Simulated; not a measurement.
# BeO6K2Tb, PBE: a self-consistent calculation at fixed positions

Program: an electronic-structure code (development build), plane waves with its own PAW datasets. The cell is a known structure type with other elements put in, then strained and with its atoms displaced. It was generated, and needn't be a real material.

## Input

Lengths are in Å, energies in eV and positions fractional. Keys for the starting density, mixing and convergence are left out.

```yaml
crystal:
  lattice:
    - [0.134071, 5.782028, 0.056853]
    - [5.85106, 0.134071, 0.08847]
    - [2.92987, 2.91776, -4.263878]
  atoms:
    - { symbol: Be, position: [0.495129, 0.485507, 0.018778] }
    - { symbol: O, position: [0.278365, 0.21856, 0.00868] }
    - { symbol: O, position: [0.260628, 0.711617, 0.990376] }
    - { symbol: O, position: [0.736216, 0.760796, 0.99262] }
    - { symbol: O, position: [0.758692, 0.291062, 0.001097] }
    - { symbol: K, position: [0.735383, 0.255541, 0.513422] }
    - { symbol: K, position: [0.250939, 0.742479, 0.500838] }
    - { symbol: O, position: [0.260451, 0.257936, 0.4575] }
    - { symbol: O, position: [0.735306, 0.731497, 0.541599] }
    - { symbol: Tb, position: [0.992088, 0.993119, 0.005697] }
kpoints:
  mp_grid: { grid: [4, 4, 4], shift: [0.0, 0.0, 0.5] }
magnetization:
  spin_polarized: false
scf:
  occupations: { method: fermi_dirac }
  lower_state_search: "off"
hamiltonian:
  pseudopotentials: { kind: paw }
  xc: pbe
basis:
  ecutwfc: 420
```

## Result

- Free energy: -16509.9615 eV per cell, -1650.9962 eV per atom (its zero depends on the PAW datasets)
- Energy extrapolated to zero smearing: -16509.5881 eV per cell
- Valence electrons: 75
- k-points at the start of the run: 32
- Spin: not polarised

Electrons near each atom are the smooth valence density's integral over a sphere (radii in Å: Be 1.31, O 0.95, K 1.40, Tb 1.40). The spheres may overlap, only waves up to 11 Å⁻¹ are summed, and the values aren't ionic charges.

| Atom | Electrons |
|---|---|
| Be 1 | 2.13 |
| O 2 | 5.43 |
| O 3 | 5.45 |
| O 4 | 5.45 |
| O 5 | 5.48 |
| K 6 | 7.86 |
| K 7 | 7.86 |
| O 8 | 5.42 |
| O 9 | 5.40 |
| Tb 10 | 17.12 |

Long-wave Fourier components of the smooth valence density, as its integral over the cell times exp(-iG·r), in electrons:

| h k l | d, Å | Re | Im |
|---|---|---|---|
| 0 1 0 | 4.912 | 11.4 | 0.63 |
| 1 0 0 | 4.848 | 11.0 | 0.73 |
| 0 1 1 | 4.782 | 11.0 | 0.03 |
| 1 0 1 | 4.768 | 10.4 | 0.36 |
| 0 0 1 | 4.335 | 13.0 | 0.17 |
| 1 1 1 | 4.206 | 12.1 | 0.69 |
| 1 -1 0 | 4.018 | 12.3 | -1.20 |
| 1 1 0 | 3.071 | 13.3 | 0.48 |
| 1 1 2 | 2.968 | 13.2 | -0.88 |
| 1 -1 1 | 2.957 | 13.0 | -1.09 |
| 1 -1 -1 | 2.936 | 13.2 | 1.27 |
| 0 2 1 | 2.922 | 14.2 | -0.24 |
| 2 0 1 | 2.888 | 13.1 | 2.96 |
| 0 1 -1 | 2.621 | 12.5 | 1.00 |

This state isn't known to be the ground state.
